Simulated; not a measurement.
# GeO2, r2SCAN: a self-consistent calculation at fixed positions

Program: an electronic-structure code (development build), plane waves with its own PAW datasets. The cell is a known structure type with other elements put in, then strained and with its atoms displaced. It was generated, and needn't be a real material.

## Input

Lengths are in Å, energies in eV and positions fractional. Keys for the starting density, mixing and convergence are left out.

```yaml
crystal:
  lattice:
    - [1.471368, 2.487741, 0.102243]
    - [-1.428241, 2.462842, 0.008757]
    - [0.153697, 0.105362, 4.740659]
  atoms:
    - { symbol: Ge, position: [0.986903, 0.05043, 0.014524] }
    - { symbol: O, position: [0.343635, 0.297743, 0.256392] }
    - { symbol: O, position: [0.65772, 0.685319, 0.730042] }
kpoints:
  mp_grid: { grid: [7, 7, 4], shift: [0.0, 0.5, 0.5] }
magnetization:
  spin_polarized: false
scf:
  occupations: { method: fermi_dirac }
  lower_state_search: "off"
hamiltonian:
  pseudopotentials: { kind: paw }
  xc: r2scan
basis:
  ecutwfc: 500
```

## Result

- Free energy: -5437.9965 eV per cell, -1812.6655 eV per atom (its zero depends on the PAW datasets)
- Energy extrapolated to zero smearing: -5437.9965 eV per cell
- Valence electrons: 26
- k-points at the start of the run: 98
- Spin: not polarised

Electrons near each atom are the smooth valence density's integral over a sphere (radii in Å: Ge 1.40, O 0.95). The spheres may overlap, only waves up to 11 Å⁻¹ are summed, and the values aren't ionic charges.

| Atom | Electrons |
|---|---|
| Ge 1 | 13.35 |
| O 2 | 5.64 |
| O 3 | 5.53 |

Long-wave Fourier components of the smooth valence density, as the integral over the cell of the density times exp(-iG·r), in electrons:

| h k l | d, Å | Re | Im |
|---|---|---|---|
| 0 0 1 | 4.730 | 10.5 | -1.02 |
| 1 0 0 | 2.515 | 4.23 | 0.69 |
| 0 1 0 | 2.482 | 5.44 | -2.81 |
| 1 1 0 | 2.473 | 3.73 | -2.15 |
| 0 0 2 | 2.365 | 1.00 | -2.09 |
| 1 0 1 | 2.296 | 2.46 | -0.25 |
| 1 1 1 | 2.232 | 13.3 | -1.98 |
| 0 1 -1 | 2.228 | 14.3 | -1.71 |
| 0 1 1 | 2.169 | 1.15 | -3.65 |
| 1 1 -1 | 2.153 | 2.66 | -1.19 |
| 1 0 -1 | 2.152 | 13.4 | 1.04 |
| 1 0 2 | 1.794 | 10.1 | -0.37 |
| 1 1 2 | 1.748 | 8.24 | -2.42 |
| 0 1 -2 | 1.741 | 7.49 | -0.88 |

This state isn't known to be the ground state.
